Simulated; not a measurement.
# S8Zn2In4, r2SCAN: a self-consistent calculation at fixed positions

Program: an electronic-structure code (development build), plane waves with its own PAW datasets. The cell is a known structure type with other elements put in, at an estimated volume, with no exact symmetry. It was generated, and needn't be a real material.

## Input

Lengths are in Å, energies in eV and positions fractional. Keys for the starting density, mixing and convergence are left out.

```yaml
crystal:
  lattice:
    - [-0.09438729, 5.34019116, 5.25621197]
    - [5.2596133, -0.039284, 5.20110868]
    - [5.32669399, 5.35216856, -0.10636367]
  atoms:
    - { symbol: S, position: [0.393635, 0.36283, 0.391753] }
    - { symbol: S, position: [0.413767, 0.855447, 0.873315] }
    - { symbol: S, position: [0.38048, 0.397824, 0.833394] }
    - { symbol: S, position: [0.870551, 0.389716, 0.851347] }
    - { symbol: S, position: [0.834843, 0.394975, 0.381406] }
    - { symbol: S, position: [0.858118, 0.875971, 0.864591] }
    - { symbol: S, position: [0.346889, 0.826254, 0.415162] }
    - { symbol: S, position: [0.872013, 0.85476, 0.419302] }
    - { symbol: Zn, position: [0.497321, 0.520992, 0.449402] }
    - { symbol: Zn, position: [0.762366, 0.72457, 0.745684] }
    - { symbol: In, position: [0.11771, 0.135846, 0.106266] }
    - { symbol: In, position: [0.643283, 0.118851, 0.083375] }
    - { symbol: In, position: [0.062492, 0.141198, 0.651732] }
    - { symbol: In, position: [0.151595, 0.576676, 0.133962] }
kpoints:
  mp_grid: { grid: [3, 3, 3], shift: [0.5, 0.0, 0.5] }
magnetization:
  spin_polarized: false
scf:
  occupations: { method: fermi_dirac }
  lower_state_search: "off"
hamiltonian:
  pseudopotentials: { kind: paw }
  xc: r2scan
basis:
  ecutwfc: 500
```

## Result

- Free energy: -36349.4124 eV per cell, -2596.3866 eV per atom (its zero depends on the PAW datasets)
- Energy extrapolated to zero smearing: -36349.3986 eV per cell
- Valence electrons: 124
- k-points at the start of the run: 14
- Spin: not polarised

Electrons near each atom are the smooth valence density's integral over a sphere (radii in Å: S 1.32, Zn 1.40, In 1.40). The spheres may overlap, only waves up to 11 Å⁻¹ are summed, and the values aren't ionic charges.

| Atom | Electrons |
|---|---|
| S 1 | 5.52 |
| S 2 | 5.32 |
| S 3 | 5.29 |
| S 4 | 5.60 |
| S 5 | 5.43 |
| S 6 | 5.44 |
| S 7 | 5.54 |
| S 8 | 5.42 |
| Zn 9 | 12.55 |
| Zn 10 | 12.25 |
| In 11 | 11.17 |
| In 12 | 11.25 |
| In 13 | 11.34 |
| In 14 | 11.20 |

Long-wave Fourier components of the smooth valence density, as the integral over the cell of the density times exp(-iG·r), in electrons:

| h k l | d, Å | Re | Im |
|---|---|---|---|
| 0 0 1 | 6.225 | 4.53 | -0.12 |
| 1 0 0 | 6.206 | 5.64 | 0.68 |
| 0 1 0 | 6.120 | -2.78 | -4.18 |
| 1 1 1 | 6.060 | 0.78 | 1.59 |
| 1 0 1 | 5.366 | -5.54 | 4.11 |
| 0 1 1 | 5.338 | 4.21 | -0.27 |
| 1 1 0 | 5.280 | 3.87 | -1.23 |
| 1 0 -1 | 3.812 | 20.2 | -5.87 |
| 1 -1 0 | 3.795 | 18.4 | 9.60 |
| 0 1 -1 | 3.782 | 18.7 | -10.9 |
| 1 1 2 | 3.774 | 17.0 | 9.42 |
| 2 1 1 | 3.745 | 17.4 | 5.70 |
| 1 2 1 | 3.698 | 18.9 | -0.68 |
| 1 -1 -1 | 3.247 | -19.5 | -13.4 |

This state isn't known to be the ground state.
